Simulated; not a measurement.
# Co2SmB2, r2SCAN: a self-consistent calculation at fixed positions

Program: an electronic-structure code (development build), plane waves with its own PAW datasets. The cell is strained, with displaced atoms. It was generated, and needn't be a real material.

## Input

Lengths are in Å, energies in eV and positions fractional. Keys for the starting density, mixing and convergence are left out.

```yaml
crystal:
  lattice:
    - [0.028065, 3.536923, 0.036484]
    - [3.505995, 0.028065, -0.002652]
    - [1.770614, 1.73319, -4.818081]
  atoms:
    - { symbol: Co, position: [0.733484, 0.247879, 0.494199] }
    - { symbol: Co, position: [0.242304, 0.746196, 0.492095] }
    - { symbol: Sm, position: [0.00051, 0.961055, 0.019128] }
    - { symbol: B, position: [0.374613, 0.392108, 0.241048] }
    - { symbol: B, position: [0.631696, 0.641242, 0.755851] }
kpoints:
  mp_grid: { grid: [5, 6, 4], shift: [0.0, 0.5, 0.0] }
magnetization:
  spin_polarized: false
scf:
  occupations: { method: fermi_dirac }
  lower_state_search: standard
hamiltonian:
  pseudopotentials: { kind: paw }
  xc: r2scan
basis:
  ecutwfc: 500
```

## Result

- Free energy: -18830.3702 eV per cell, -3766.0740 eV per atom (its zero depends on the PAW datasets)
- Energy extrapolated to zero smearing: -18830.2521 eV per cell
- Valence electrons: 56
- k-points at the start of the run: 60
- Spin: not polarised

Electrons near each atom are the smooth valence density's integral over a sphere (radii in Å: Co 1.39, Sm 1.40, B 1.15). The spheres may overlap, only waves up to 11 Å⁻¹ are summed, and the values aren't ionic charges.

| Atom | Electrons |
|---|---|
| Co 1 | 17.22 |
| Co 2 | 17.21 |
| Sm 3 | 13.84 |
| B 4 | 2.87 |
| B 5 | 2.76 |

Long-wave Fourier components of the smooth valence density, as its integral over the cell times exp(-iG·r), in electrons:

| h k l | d, Å | Re | Im |
|---|---|---|---|
| 0 0 1 | 4.834 | -17.7 | -2.78 |
| 1 0 0 | 3.343 | 6.61 | -0.06 |
| 1 0 1 | 3.299 | 7.54 | -1.08 |
| 0 1 1 | 3.297 | 7.38 | 1.46 |
| 0 1 0 | 3.294 | 6.80 | 2.55 |
| 1 1 1 | 2.510 | -13.6 | -2.53 |
| 1 -1 0 | 2.470 | -13.8 | -2.81 |
| 0 0 2 | 2.417 | 26.7 | 0.28 |
| 1 0 -1 | 2.407 | 8.63 | 0.75 |
| 0 1 2 | 2.375 | 7.26 | -0.09 |
| 0 1 -1 | 2.370 | 7.23 | 2.19 |
| 1 0 2 | 2.358 | 7.03 | -1.61 |
| 1 1 0 | 2.240 | 26.7 | 3.44 |
| 1 1 2 | 2.215 | 26.5 | 3.73 |

This state isn't known to be the ground state.
